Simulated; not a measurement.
# BrSi2Ir2, r2SCAN: a self-consistent calculation at fixed positions

Program: an electronic-structure code (development build), plane waves with its own PAW datasets. The cell is a known structure type with other elements put in, then strained and with its atoms displaced. It was generated, and needn't be a real material.

## Input

Lengths are in Å, energies in eV and positions fractional. Keys for the starting density, mixing and convergence are left out.

```yaml
crystal:
  lattice:
    - [-0.02645, 4.112256, -0.002118]
    - [4.080629, -0.02645, -0.001377]
    - [2.028798, 2.045531, -5.030423]
  atoms:
    - { symbol: Br, position: [0.029608, 0.030343, 0.995506] }
    - { symbol: Si, position: [0.402478, 0.410906, 0.287678] }
    - { symbol: Si, position: [0.664769, 0.678666, 0.704073] }
    - { symbol: Ir, position: [0.733525, 0.225427, 0.526056] }
    - { symbol: Ir, position: [0.226734, 0.784064, 0.463005] }
kpoints:
  mp_grid: { grid: [5, 5, 4], shift: [0.5, 0.0, 0.0] }
magnetization:
  spin_polarized: false
scf:
  occupations: { method: fermi_dirac }
  lower_state_search: "off"
hamiltonian:
  pseudopotentials: { kind: paw }
  xc: r2scan
basis:
  ecutwfc: 500
```

## Result

- Free energy: -27966.9617 eV per cell, -5593.3923 eV per atom (its zero depends on the PAW datasets)
- Energy extrapolated to zero smearing: -27966.9192 eV per cell
- Valence electrons: 49
- k-points at the start of the run: 51
- Spin: not polarised

Electrons near each atom are the smooth valence density's integral over a sphere (radii in Å: Br 1.40, Si 1.40, Ir 1.40). The spheres may overlap, only waves up to 11 Å⁻¹ are summed, and the values aren't ionic charges.

| Atom | Electrons |
|---|---|
| Br 1 | 6.05 |
| Si 2 | 4.27 |
| Si 3 | 4.45 |
| Ir 4 | 16.51 |
| Ir 5 | 16.49 |

Long-wave Fourier components of the smooth valence density, as its integral over the cell times exp(-iG·r), in electrons:

| h k l | d, Å | Re | Im |
|---|---|---|---|
| 0 0 1 | 5.029 | -23.4 | -0.82 |
| 1 0 1 | 3.808 | -3.08 | -1.13 |
| 1 0 0 | 3.805 | 2.12 | -0.17 |
| 0 1 1 | 3.782 | 2.40 | -0.16 |
| 0 1 0 | 3.780 | 6.07 | -0.23 |
| 1 -1 0 | 2.915 | -14.2 | -2.76 |
| 1 1 1 | 2.878 | -15.0 | -4.36 |
| 1 0 2 | 2.600 | 10.1 | 0.85 |
| 1 0 -1 | 2.597 | 6.20 | -0.48 |
| 0 1 2 | 2.591 | -0.27 | -0.74 |
| 0 1 -1 | 2.589 | -3.11 | -0.47 |
| 1 -1 1 | 2.522 | 16.4 | 2.84 |
| 1 -1 -1 | 2.522 | 17.9 | 1.90 |
| 0 0 2 | 2.514 | 16.2 | 1.10 |

This state isn't known to be the ground state.
